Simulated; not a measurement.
# OH2, a composed functional: a self-consistent calculation at fixed positions

Program: an electronic-structure code (development build), plane waves with its own PAW datasets. The system is an isolated atom, molecule or cluster in a periodic box.

## Input

Lengths are in Å, energies in eV and positions fractional. Keys for the starting density, mixing and convergence are left out.

```yaml
crystal:
  lattice:
    - [12.747353, 0.0, 0.0]
    - [0.0, 11.874817, 0.0]
    - [0.0, 0.0, 12.588042]
  atoms:
    - { symbol: O, position: [0.524139968, 0.502208627, 0.457539949] }
    - { symbol: H, position: [0.451821816, 0.514979312, 0.466070372] }
    - { symbol: H, position: [0.548178184, 0.485020688, 0.542460051] }
kpoints:
  mp_grid: { grid: [1, 1, 1], shift: [0.0, 0.0, 0.0] }
magnetization:
  spin_polarized: false
scf:
  occupations: { method: fermi_dirac }
  lower_state_search: "off"
hamiltonian:
  pseudopotentials: { kind: paw }
  xc: { exchange: r2scan, correlation: pbesol }
basis:
  ecutwfc: 500
```

## Result

- Free energy: -601.4610 eV per cell, -200.4870 eV per atom (its zero depends on the PAW datasets)
- Energy extrapolated to zero smearing: -601.4610 eV per cell
- Valence electrons: 8
- k-points at the start of the run: 1
- Spin: not polarised

Electrons near each atom are the smooth valence density's integral over a sphere (radii in Å: O 0.95, H 0.66). The spheres may overlap, only waves up to 11 Å⁻¹ are summed, and the values aren't ionic charges.

| Atom | Electrons |
|---|---|
| O 1 | 5.88 |
| H 2 | 1.14 |
| H 3 | 0.73 |

Long-wave Fourier components of the smooth valence density, as its integral over the cell times exp(-iG·r), in electrons:

| h k l | d, Å | Re | Im |
|---|---|---|---|
| 1 0 0 | 12.747 | -7.70 | 0.99 |
| 0 0 1 | 12.588 | -7.56 | -1.66 |
| 0 1 0 | 11.875 | -7.77 | 0.09 |
| 1 0 1 | 8.957 | 7.46 | 0.68 |
| 1 0 -1 | 8.957 | 7.11 | -2.54 |
| 1 1 0 | 8.689 | 7.50 | -1.04 |
| 1 -1 0 | 8.689 | 7.48 | -0.88 |
| 0 1 1 | 8.638 | 7.39 | 1.54 |
| 0 1 -1 | 8.638 | 7.31 | -1.70 |
| 1 1 1 | 7.151 | -7.30 | -0.58 |
| 1 1 -1 | 7.151 | -6.88 | 2.54 |
| 1 -1 1 | 7.151 | -7.20 | -0.75 |
| 1 -1 -1 | 7.151 | -6.94 | 2.39 |
| 2 0 0 | 6.374 | 6.87 | -1.82 |

This state isn't known to be the ground state.
